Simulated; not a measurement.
# Pd12Hf4, PBEsol: a self-consistent calculation at fixed positions

Program: an electronic-structure code (development build), plane waves with its own PAW datasets. The cell is a known structure type with other elements put in, at an estimated volume. It was generated, and needn't be a real material.

## Input

Lengths are in Å, energies in eV and positions fractional. Keys for the starting density, mixing and convergence are left out.

```yaml
crystal:
  lattice:
    - [5.619012, 0.0, 0.0]
    - [-2.809506, 4.866208, 0.0]
    - [0.0, 0.0, 9.180245]
  atoms:
    - { symbol: Pd, position: [0.5, 0.0, 0.0] }
    - { symbol: Pd, position: [0.5, 0.5, 0.5] }
    - { symbol: Pd, position: [0.0, 0.5, 0.0] }
    - { symbol: Pd, position: [0.5, 0.0, 0.5] }
    - { symbol: Pd, position: [0.5, 0.5, 0.0] }
    - { symbol: Pd, position: [0.0, 0.5, 0.5] }
    - { symbol: Hf, position: [0.3333, 0.6667, 0.25] }
    - { symbol: Hf, position: [0.6666, 0.3333, 0.75] }
    - { symbol: Hf, position: [0.0, 0.0, 0.0] }
    - { symbol: Hf, position: [0.0, 0.0, 0.5] }
    - { symbol: Pd, position: [0.833, 0.666, 0.25] }
    - { symbol: Pd, position: [0.167, 0.833, 0.75] }
    - { symbol: Pd, position: [0.334, 0.167, 0.25] }
    - { symbol: Pd, position: [0.167, 0.334, 0.75] }
    - { symbol: Pd, position: [0.833, 0.167, 0.25] }
    - { symbol: Pd, position: [0.666, 0.833, 0.75] }
kpoints:
  mp_grid: { grid: [4, 4, 2], shift: [0.0, 0.0, 0.5] }
magnetization:
  spin_polarized: false
scf:
  occupations: { method: cold, width: 0.1264 }
  lower_state_search: "off"
hamiltonian:
  pseudopotentials: { kind: paw }
  xc: pbesol
basis:
  ecutwfc: 420
```

## Result

- Free energy: -145286.2505 eV per cell, -9080.3907 eV per atom (its zero depends on the PAW datasets)
- Energy extrapolated to zero smearing: -145286.2448 eV per cell
- Valence electrons: 320
- k-points at the start of the run: 7
- Spin: not polarised

Electrons near each atom are the smooth valence density's integral over a sphere (radii in Å: Pd 1.40, Hf 1.40). The spheres may overlap, only waves up to 11 Å⁻¹ are summed, and the values aren't ionic charges.

| Atom | Electrons |
|---|---|
| Pd 1 | 17.49 |
| Pd 2 | 17.49 |
| Pd 3 | 17.49 |
| Pd 4 | 17.49 |
| Pd 5 | 17.49 |
| Pd 6 | 17.49 |
| Hf 7 | 24.03 |
| Hf 8 | 24.03 |
| Hf 9 | 24.03 |
| Hf 10 | 24.03 |
| Pd 11 | 17.49 |
| Pd 12 | 17.48 |
| Pd 13 | 17.48 |
| Pd 14 | 17.49 |
| Pd 15 | 17.48 |
| Pd 16 | 17.48 |

Long-wave Fourier components of the smooth valence density, as its integral over the cell times exp(-iG·r), in electrons:

| h k l | d, Å | Re | Im |
|---|---|---|---|
| 0 1 0 | 4.866 | 6.54 | 0.00 |
| 1 0 0 | 4.866 | 6.53 | -0.01 |
| 1 -1 0 | 4.866 | 6.53 | -0.01 |
| 0 1 1 | 4.300 | 11.0 | 0.00 |
| 0 1 -1 | 4.300 | -11.0 | 0.00 |
| 1 0 1 | 4.300 | -11.0 | -0.01 |
| 1 0 -1 | 4.300 | 11.0 | 0.01 |
| 1 -1 1 | 4.300 | 11.0 | 0.01 |
| 1 -1 -1 | 4.300 | -11.0 | -0.01 |
| 0 1 2 | 3.339 | 17.9 | 0.00 |
| 0 1 -2 | 3.339 | 17.9 | 0.00 |
| 1 0 2 | 3.339 | 17.9 | 0.01 |
| 1 0 -2 | 3.339 | 17.9 | 0.01 |
| 1 -1 2 | 3.339 | 17.9 | 0.01 |

This state isn't known to be the ground state.
